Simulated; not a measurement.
# C4O4, BLYP: a self-consistent calculation at fixed positions

Program: an electronic-structure code (development build), plane waves with its own PAW datasets. The cell is strained, with displaced atoms. It was generated, and needn't be a real material.

## Input

Lengths are in Å, energies in eV and positions fractional. Keys for the starting density, mixing and convergence are left out.

```yaml
crystal:
  lattice:
    - [5.64420636, -0.0242563, 0.01634663]
    - [-0.0242563, 5.56703813, -0.00110102]
    - [0.01634663, -0.00110102, 5.5485601]
  atoms:
    - { symbol: C, position: [0.96362655, 0.9581091, 0.9546326] }
    - { symbol: C, position: [0.5421875, 0.04849408, 0.4488015] }
    - { symbol: C, position: [0.45930967, 0.54340344, 0.05016647] }
    - { symbol: C, position: [0.04079717, 0.45344354, 0.54221114] }
    - { symbol: O, position: [0.07056455, 0.0683521, 0.06529899] }
    - { symbol: O, position: [0.4292036, 0.93857906, 0.5606996] }
    - { symbol: O, position: [0.56484068, 0.42388021, 0.93425452] }
    - { symbol: O, position: [0.93021248, 0.55915146, 0.43589949] }
kpoints:
  mp_grid: { grid: [3, 3, 3], shift: [0.5, 0.5, 0.0] }
magnetization:
  spin_polarized: false
scf:
  occupations: { method: fermi_dirac }
  lower_state_search: "off"
hamiltonian:
  pseudopotentials: { kind: paw }
  xc: blyp
basis:
  ecutwfc: 420
```

## Result

- Free energy: -3277.5655 eV per cell, -409.6957 eV per atom (its zero depends on the PAW datasets)
- Energy extrapolated to zero smearing: -3277.5655 eV per cell
- Valence electrons: 40
- k-points at the start of the run: 14
- Spin: not polarised

Electrons near each atom are the smooth valence density's integral over a sphere (radii in Å: C 1.06, O 0.95). The spheres may overlap, only waves up to 11 Å⁻¹ are summed, and the values aren't ionic charges.

| Atom | Electrons |
|---|---|
| C 1 | 5.18 |
| C 2 | 5.07 |
| C 3 | 4.90 |
| C 4 | 5.24 |
| O 5 | 6.15 |
| O 6 | 6.11 |
| O 7 | 6.05 |
| O 8 | 6.17 |

Long-wave Fourier components of the smooth valence density, as its integral over the cell times exp(-iG·r), in electrons:

| h k l | d, Å | Re | Im |
|---|---|---|---|
| 1 0 0 | 5.644 | -0.03 | -0.26 |
| 0 1 0 | 5.567 | 0.09 | -0.94 |
| 0 0 1 | 5.548 | -0.11 | -0.35 |
| 1 -1 0 | 3.981 | -0.24 | -5.00 |
| 1 0 1 | 3.968 | -0.03 | -3.89 |
| 1 1 0 | 3.946 | -0.06 | -4.62 |
| 1 0 -1 | 3.945 | -0.06 | 3.57 |
| 0 1 -1 | 3.931 | 0.13 | -4.25 |
| 0 1 1 | 3.929 | 0.28 | -4.25 |
| 1 -1 1 | 3.241 | 22.4 | -0.78 |
| 1 -1 -1 | 3.228 | 21.8 | 0.63 |
| 1 1 1 | 3.222 | 21.7 | 1.40 |
| 1 1 -1 | 3.210 | 22.2 | -0.58 |
| 2 0 0 | 2.822 | 17.7 | 0.04 |

This state isn't known to be the ground state.
